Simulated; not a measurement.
# F6PtMn, LDA +U: a self-consistent calculation at fixed positions

Program: an electronic-structure code (development build), plane waves with its own PAW datasets. The cell is strained, with displaced atoms. It was generated, and needn't be a real material.

## Input

Lengths are in Å, energies in eV and positions fractional. Keys for the starting density, mixing and convergence are left out.

```yaml
crystal:
  lattice:
    - [5.168102, 0.068725, 0.072025]
    - [-2.524534, 4.277155, 0.056894]
    - [0.027441, -2.774369, 4.793105]
  atoms:
    - { symbol: F, position: [0.2381, 0.864267, 0.759226] }
    - { symbol: F, position: [0.907783, 0.088937, 0.771214] }
    - { symbol: F, position: [0.635597, 0.533848, 0.724034] }
    - { symbol: F, position: [0.756724, 0.123388, 0.21627] }
    - { symbol: F, position: [0.081708, 0.843642, 0.221742] }
    - { symbol: F, position: [0.384143, 0.532553, 0.237325] }
    - { symbol: Pt, position: [0.022488, 0.026557, 0.056382] }
    - { symbol: Mn, position: [0.498823, 0.962897, 0.466941], spin: 4.5 }
kpoints:
  mp_grid: { grid: [4, 5, 4], shift: [0.5, 0.5, 0.0] }
magnetization:
  spin_polarized: true
scf:
  occupations: { method: fermi_dirac }
hamiltonian:
  pseudopotentials: { kind: paw }
  xc: lda
  hubbard:
    projectors: all-electron-ortho-atomic
    sites: [{ species: Mn, l: d, u_eff: 4.66 }]
    double_counting: amf
basis:
  ecutwfc: 420
```

## Result

- Free energy: -20842.7484 eV per cell, -2605.3436 eV per atom (its zero depends on the PAW datasets)
- Energy extrapolated to zero smearing: -20842.7263 eV per cell
- Valence electrons: 75
- k-points at the start of the run: 40
- Spin: collinear
- Total spin moment of the cell: about 0.9 μB

Electrons near each atom are the smooth valence density's integral over a sphere (radii in Å: F 0.96, Pt 1.40, Mn 1.40). The spheres may overlap, only waves up to 11 Å⁻¹ are summed, and the values aren't ionic charges. The spin moments are the program's own, from other spheres that don't overlap.

| Atom | Electrons | Spin moment, μB |
|---|---|---|
| F 1 | 6.64 | -0.01 |
| F 2 | 6.73 | 0.01 |
| F 3 | 6.59 | 0.04 |
| F 4 | 6.81 | 0.01 |
| F 5 | 6.98 | 0.01 |
| F 6 | 6.77 | 0.00 |
| Pt 7 | 18.38 | 0.06 |
| Mn 8 | 14.56 | 0.61 |

Eigenvalues of the Hubbard occupation matrices (spin up; spin down):

- Mn 8 3d: 0.06 0.11 0.84 0.99 1.00; 0.06 0.07 0.14 0.98 0.99

Long-wave Fourier components of the smooth valence density, as its integral over the cell times exp(-iG·r), in electrons:

| h k l | d, Å | Re | Im |
|---|---|---|---|
| 0 0 1 | 4.850 | 4.27 | -7.12 |
| 1 0 0 | 4.339 | 3.98 | -1.09 |
| 1 -1 0 | 4.192 | 4.92 | 3.91 |
| 0 1 -1 | 4.085 | 4.64 | 0.19 |
| 0 1 0 | 3.776 | 28.3 | 5.17 |
| 1 -1 1 | 3.755 | 27.6 | 0.08 |
| 1 0 -1 | 3.742 | 27.9 | -0.46 |
| 1 0 1 | 2.889 | 18.0 | -2.41 |
| 1 -1 -1 | 2.796 | 12.2 | -1.82 |
| 0 1 -2 | 2.724 | 13.1 | -2.19 |
| 2 -1 0 | 2.583 | 7.89 | -2.65 |
| 1 1 -1 | 2.538 | 5.67 | 3.51 |
| 1 -2 1 | 2.482 | 2.05 | -3.38 |
| 0 1 1 | 2.459 | 1.20 | -7.22 |

This state isn't known to be the ground state.
